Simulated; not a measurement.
# Sn2Lu2Ag2, r2SCAN: a self-consistent calculation at fixed positions

Program: an electronic-structure code (development build), plane waves with its own PAW datasets. The cell is a slab in vacuum. It was generated, and needn't be a real material.

## Input

Lengths are in Å, energies in eV and positions fractional. Keys for the starting density, mixing and convergence are left out.

```yaml
crystal:
  lattice:
    - [4.279371, 0.0, 0.0]
    - [-0.196154, -7.039358, 0.0]
    - [0.0, 0.0, 11.214598]
  atoms:
    - { symbol: Sn, position: [0.742307, 0.275434, 0.050267] }
    - { symbol: Sn, position: [0.775524, 0.777653, 0.291934] }
    - { symbol: Lu, position: [0.269092, 0.016072, 0.192297] }
    - { symbol: Lu, position: [0.250999, 0.501272, 0.182843] }
    - { symbol: Ag, position: [0.745274, 0.681513, 0.057918] }
    - { symbol: Ag, position: [0.776122, 0.192786, 0.295609] }
kpoints:
  mp_grid: { grid: [4, 3, 1], shift: [0.0, 0.5, 0.0] }
magnetization:
  spin_polarized: false
scf:
  occupations: { method: fermi_dirac }
  lower_state_search: "off"
hamiltonian:
  pseudopotentials: { kind: paw }
  xc: r2scan
basis:
  ecutwfc: 500
```

## Result

- Free energy: -56770.7285 eV per cell, -9461.7881 eV per atom (its zero depends on the PAW datasets)
- Energy extrapolated to zero smearing: -56770.6532 eV per cell
- Valence electrons: 116
- k-points at the start of the run: 7
- Spin: not polarised

Electrons near each atom are the smooth valence density's integral over a sphere (radii in Å: Sn 1.40, Lu 1.40, Ag 1.40). The spheres may overlap, only waves up to 11 Å⁻¹ are summed, and the values aren't ionic charges.

| Atom | Electrons |
|---|---|
| Sn 1 | 12.29 |
| Sn 2 | 12.38 |
| Lu 3 | 22.90 |
| Lu 4 | 22.83 |
| Ag 5 | 18.10 |
| Ag 6 | 18.15 |

Long-wave Fourier components of the smooth valence density, as the integral over the cell of the density times exp(-iG·r), in electrons:

| h k l | d, Å | Re | Im |
|---|---|---|---|
| 0 0 1 | 11.215 | 39.6 | -85.7 |
| 0 1 0 | 7.039 | -1.08 | -2.65 |
| 0 1 1 | 5.962 | -15.8 | -1.29 |
| 0 1 -1 | 5.962 | -8.02 | 8.77 |
| 0 0 2 | 5.607 | -33.3 | -34.0 |
| 0 1 2 | 4.386 | -9.55 | 17.6 |
| 0 1 -2 | 4.386 | -18.6 | -4.42 |
| 1 0 0 | 4.278 | 0.67 | 11.0 |
| 1 0 1 | 3.997 | -6.90 | 0.50 |
| 1 0 -1 | 3.997 | 1.16 | 3.03 |
| 0 0 3 | 3.738 | -5.44 | 10.4 |
| 1 -1 0 | 3.702 | 0.64 | -0.28 |
| 1 1 0 | 3.611 | -2.24 | -1.04 |
| 0 2 0 | 3.520 | -0.29 | -17.9 |

This state isn't known to be the ground state.
